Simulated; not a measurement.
# H4Cr2, RPBE +U: a self-consistent calculation at fixed positions

Program: an electronic-structure code (development build), plane waves with its own PAW datasets. The cell is strained, with displaced atoms. It was generated, and needn't be a real material.

## Input

Lengths are in Å, energies in eV and positions fractional. Keys for the starting density, mixing and convergence are left out.

```yaml
crystal:
  lattice:
    - [-1.889389, 3.847829, 1.890645]
    - [1.904687, 0.000484, 1.904976]
    - [1.907044, 1.933678, -0.001873]
  atoms:
    - { symbol: H, position: [0.116424, 0.354879, 0.265827] }
    - { symbol: H, position: [0.620767, 0.902956, 0.233431] }
    - { symbol: H, position: [0.400615, 0.15138, 0.66124] }
    - { symbol: H, position: [0.881489, 0.616848, 0.750038] }
    - { symbol: Cr, position: [0.963886, 0.961898, 0.001974], spin: 3.0 }
    - { symbol: Cr, position: [0.511899, 0.545494, 0.931222], spin: -3.0 }
kpoints:
  mp_grid: { grid: [4, 8, 8], shift: [0.5, 0.0, 0.5] }
magnetization:
  spin_polarized: true
scf:
  occupations: { method: fermi_dirac }
hamiltonian:
  pseudopotentials: { kind: paw }
  xc: rpbe
  hubbard:
    projectors: all-electron-ortho-atomic
    sites: [{ species: Cr, l: d, u_eff: 3.11 }]
basis:
  ecutwfc: 420
```

## Result

- Free energy: -6819.0212 eV per cell, -1136.5035 eV per atom (its zero depends on the PAW datasets)
- Energy extrapolated to zero smearing: -6818.9904 eV per cell
- Valence electrons: 32
- k-points at the start of the run: 128
- Spin: collinear
- Total spin moment of the cell: about 0.0 μB

Electrons near each atom are the smooth valence density's integral over a sphere (radii in Å: H 0.66, Cr 1.40). The spheres may overlap, only waves up to 11 Å⁻¹ are summed, and the values aren't ionic charges. The spin moments are the program's own, from other spheres that don't overlap.

| Atom | Electrons | Spin moment, μB |
|---|---|---|
| H 1 | 0.84 | -0.01 |
| H 2 | 0.96 | 0.01 |
| H 3 | 0.87 | 0.01 |
| H 4 | 0.95 | -0.01 |
| Cr 5 | 14.94 | 1.44 |
| Cr 6 | 14.95 | -1.50 |

Long-wave Fourier components of the smooth valence density, as the integral over the cell of the density times exp(-iG·r), in electrons:

| h k l | d, Å | Re | Im |
|---|---|---|---|
| 1 0 0 | 4.394 | -0.31 | 3.56 |
| 1 0 1 | 2.326 | 0.38 | -0.77 |
| 0 1 1 | 2.301 | -0.32 | 0.66 |
| 0 1 0 | 2.301 | 0.12 | 3.83 |
| 0 0 1 | 2.212 | 13.8 | 2.93 |
| 1 1 1 | 2.209 | 14.1 | 3.77 |
| 1 -1 0 | 2.208 | 14.4 | 1.44 |
| 2 0 0 | 2.197 | 14.2 | 2.11 |
| 2 0 1 | 1.929 | 10.1 | 4.39 |
| 1 1 0 | 1.902 | 9.76 | 0.74 |
| 1 -1 -1 | 1.902 | 10.7 | -1.16 |
| 2 1 1 | 1.755 | -1.35 | 3.60 |
| 2 -1 0 | 1.755 | 0.00 | 0.43 |
| 1 0 -1 | 1.747 | 0.72 | 4.23 |

This state isn't known to be the ground state.
